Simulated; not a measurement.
# TiS2Li, B3LYP: a self-consistent calculation at fixed positions

Program: an electronic-structure code (development build), plane waves with its own PAW datasets. The cell is strained, with displaced atoms. It was generated, and needn't be a real material.

## Input

Lengths are in Å, energies in eV and positions fractional. Keys for the starting density, mixing and convergence are left out.

```yaml
crystal:
  lattice:
    - [3.330055, 0.006187, 0.003028]
    - [-1.659669, 2.878618, -0.009151]
    - [0.005064, -0.014747, 5.586651]
  atoms:
    - { symbol: Ti, position: [0.980881, 0.985549, 5.3e-05], spin: 1.0 }
    - { symbol: S, position: [0.290213, 0.614557, 0.236804], spin: 0.0 }
    - { symbol: S, position: [0.656171, 0.350984, 0.738615], spin: 0.0 }
    - { symbol: Li, position: [0.070428, 0.04499, 0.497521], spin: 0.0 }
kpoints:
  mp_grid: { grid: [6, 6, 3], shift: [0, 0, 0] }
magnetization:
  spin_polarized: true
scf:
  occupations: { method: fermi_dirac }
hamiltonian:
  pseudopotentials: { kind: paw }
  xc: b3lyp
basis:
  ecutwfc: 420
```

## Result

- Free energy: -4529.1117 eV per cell, -1132.2779 eV per atom (its zero depends on the PAW datasets)
- Energy extrapolated to zero smearing: -4529.1058 eV per cell
- Valence electrons: 27
- k-points at the start of the run: 56
- Spin: collinear
- Total spin moment of the cell: about 0.7 μB

Electrons near each atom are the smooth valence density's integral over a sphere (radii in Å: Ti 1.40, S 1.32, Li 1.40). The spheres may overlap, only waves up to 11 Å⁻¹ are summed, and the values aren't ionic charges. The spin moments are the program's own, from other spheres that don't overlap.

| Atom | Electrons | Spin moment, μB |
|---|---|---|
| Ti 1 | 11.40 | 0.46 |
| S 2 | 5.74 | 0.00 |
| S 3 | 5.66 | -0.01 |
| Li 4 | 3.53 | 0.00 |

Long-wave Fourier components of the smooth valence density, as its integral over the cell times exp(-iG·r), in electrons:

| h k l | d, Å | Re | Im |
|---|---|---|---|
| 0 0 1 | 5.587 | 7.64 | -0.02 |
| 1 0 0 | 2.888 | 6.67 | -0.32 |
| 0 1 0 | 2.882 | 5.42 | -0.27 |
| 1 -1 0 | 2.879 | 6.91 | -0.21 |
| 0 0 2 | 2.793 | 3.90 | -0.70 |
| 1 0 -1 | 2.567 | 8.36 | 1.89 |
| 0 1 -1 | 2.567 | 1.75 | 1.00 |
| 1 0 1 | 2.564 | 1.23 | 0.59 |
| 1 -1 1 | 2.563 | 8.23 | 0.94 |
| 0 1 1 | 2.555 | 7.44 | 1.58 |
| 1 -1 -1 | 2.555 | 1.00 | 0.56 |
| 0 1 -2 | 2.011 | 7.34 | -0.07 |
| 1 -1 2 | 2.009 | 7.00 | 0.09 |
| 1 0 -2 | 2.009 | 6.85 | -0.09 |

This state isn't known to be the ground state. A hybrid can settle in a wrong state on a partly filled d or f shell, so these values are doubtful.
